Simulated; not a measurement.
# Ba2YbReO5, BLYP: a self-consistent calculation at fixed positions

Program: an electronic-structure code (development build), plane waves with its own PAW datasets. The cell is a crystal's, with a point defect. It was generated, and needn't be a real material.

## Input

Lengths are in Å, energies in eV and positions fractional. Keys for the starting density, mixing and convergence are left out.

```yaml
crystal:
  lattice:
    - [-0.015661, 3.990796, 4.038416]
    - [4.128286, -0.122074, 4.14483]
    - [4.05616, 4.025083, -0.049948]
  atoms:
    - { symbol: Ba, position: [0.311327, 0.241338, 0.232156] }
    - { symbol: Ba, position: [0.74057, 0.751179, 0.78536] }
    - { symbol: Yb, position: [0.479015, 0.509396, 0.52047] }
    - { symbol: Re, position: [0.999194, 0.981563, 0.002041] }
    - { symbol: O, position: [0.762658, 0.234302, 0.243441] }
    - { symbol: O, position: [0.22652, 0.740009, 0.25325] }
    - { symbol: O, position: [0.26673, 0.769609, 0.740245] }
    - { symbol: O, position: [0.263289, 0.242178, 0.762927] }
    - { symbol: O, position: [0.762555, 0.721882, 0.262612] }
kpoints:
  mp_grid: { grid: [4, 4, 4], shift: [0.5, 0.5, 0.0] }
magnetization:
  spin_polarized: false
scf:
  occupations: { method: fermi_dirac }
  lower_state_search: "off"
hamiltonian:
  pseudopotentials: { kind: paw }
  xc: blyp
basis:
  ecutwfc: 420
```

## Result

- Free energy: -39501.1772 eV per cell, -4389.0197 eV per atom (its zero depends on the PAW datasets)
- Energy extrapolated to zero smearing: -39501.0403 eV per cell
- Valence electrons: 89
- k-points at the start of the run: 32
- Spin: not polarised

Electrons near each atom are the smooth valence density's integral over a sphere (radii in Å: Ba 1.40, Yb 1.40, Re 1.40, O 0.95). The spheres may overlap, only waves up to 11 Å⁻¹ are summed, and the values aren't ionic charges.

| Atom | Electrons |
|---|---|
| Ba 1 | 7.45 |
| Ba 2 | 7.44 |
| Yb 3 | 22.85 |
| Re 4 | 13.93 |
| O 5 | 5.70 |
| O 6 | 5.75 |
| O 7 | 5.81 |
| O 8 | 5.73 |
| O 9 | 5.74 |

Long-wave Fourier components of the smooth valence density, as its integral over the cell times exp(-iG·r), in electrons:

| h k l | d, Å | Re | Im |
|---|---|---|---|
| 0 1 0 | 4.844 | -8.20 | 7.79 |
| 0 0 1 | 4.732 | -6.70 | -3.12 |
| 1 0 0 | 4.680 | -10.6 | -7.40 |
| 1 1 1 | 4.655 | -6.97 | -3.06 |
| 1 1 0 | 4.114 | 23.9 | 3.86 |
| 0 1 1 | 4.099 | 24.0 | -2.00 |
| 1 0 1 | 4.066 | 34.5 | -0.37 |
| 0 1 -1 | 2.949 | 26.4 | -0.08 |
| 1 2 1 | 2.923 | 17.0 | -0.05 |
| 1 -1 0 | 2.918 | 25.3 | -0.28 |
| 1 0 -1 | 2.885 | 16.0 | 5.71 |
| 1 1 2 | 2.857 | 24.9 | -5.51 |
| 2 1 1 | 2.839 | 24.7 | -1.56 |
| 1 2 0 | 2.518 | -5.53 | 5.07 |

This state isn't known to be the ground state.
